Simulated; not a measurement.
# Cu2FeSnS4, BLYP: a self-consistent calculation at fixed positions

Program: an electronic-structure code (development build), plane waves with its own PAW datasets. The cell matches entry 9004745 of the Crystallography Open Database, at 1.024 times its volume per atom.

## Input

Lengths are in Å, energies in eV and positions fractional. Keys for the starting density, mixing and convergence are left out.

```yaml
crystal:
  lattice:
    - [0.0, 5.492332, 0.0]
    - [5.492332, 0.0, 0.0]
    - [2.746166, 2.746166, -5.405152]
  atoms:
    - { symbol: Cu, position: [0.75, 0.25, 0.5] }
    - { symbol: Cu, position: [0.25, 0.75, 0.5] }
    - { symbol: Fe, position: [0.0, 0.0, 0.0] }
    - { symbol: Sn, position: [0.5, 0.5, 0.0] }
    - { symbol: S, position: [0.62593, 0.62593, 0.25976] }
    - { symbol: S, position: [0.37407, 0.88569, 0.74024] }
    - { symbol: S, position: [0.11431, 0.11431, 0.25976] }
    - { symbol: S, position: [0.88569, 0.37407, 0.74024] }
kpoints:
  mp_grid: { grid: [4, 4, 4], shift: [0.0, 0.0, 0.5] }
magnetization:
  spin_polarized: false
scf:
  occupations: { method: cold, width: 0.0181 }
  lower_state_search: "off"
hamiltonian:
  pseudopotentials: { kind: paw }
  xc: blyp
total_charge: -1
basis:
  ecutwfc: 420
```

## Result

- Free energy: -27416.3371 eV per cell, -3427.0421 eV per atom (its zero depends on the PAW datasets)
- Energy extrapolated to zero smearing: -27416.3367 eV per cell
- Valence electrons: 93
- k-points at the start of the run: 11
- Spin: not polarised

Electrons near each atom are the smooth valence density's integral over a sphere (radii in Å: Cu 1.40, Fe 1.40, Sn 1.40, S 1.32). The spheres may overlap, only waves up to 11 Å⁻¹ are summed, and the values aren't ionic charges.

| Atom | Electrons |
|---|---|
| Cu 1 | 18.76 |
| Cu 2 | 18.76 |
| Fe 3 | 15.65 |
| Sn 4 | 12.49 |
| S 5 | 5.51 |
| S 6 | 5.51 |
| S 7 | 5.51 |
| S 8 | 5.51 |

Long-wave Fourier components of the smooth valence density, as its integral over the cell times exp(-iG·r), in electrons:

| h k l | d, Å | Re | Im |
|---|---|---|---|
| 0 0 1 | 5.405 | -10.1 | 0.00 |
| 0 1 0 | 4.897 | 3.42 | 0.00 |
| 0 1 1 | 4.897 | 3.42 | 0.00 |
| 1 0 0 | 4.897 | 3.42 | 0.00 |
| 1 0 1 | 4.897 | 3.42 | 0.00 |
| 1 1 1 | 3.884 | -9.43 | 0.00 |
| 1 -1 0 | 3.884 | -9.43 | 0.00 |
| 1 1 0 | 3.154 | 50.1 | -11.5 |
| 1 1 2 | 3.154 | 50.1 | 11.5 |
| 1 -1 1 | 3.154 | 50.1 | -11.5 |
| 1 -1 -1 | 3.154 | 50.1 | 11.5 |
| 0 1 2 | 3.013 | 3.09 | 0.00 |
| 0 1 -1 | 3.013 | 3.09 | 0.00 |
| 1 0 2 | 3.013 | 3.09 | 0.00 |

This state isn't known to be the ground state.
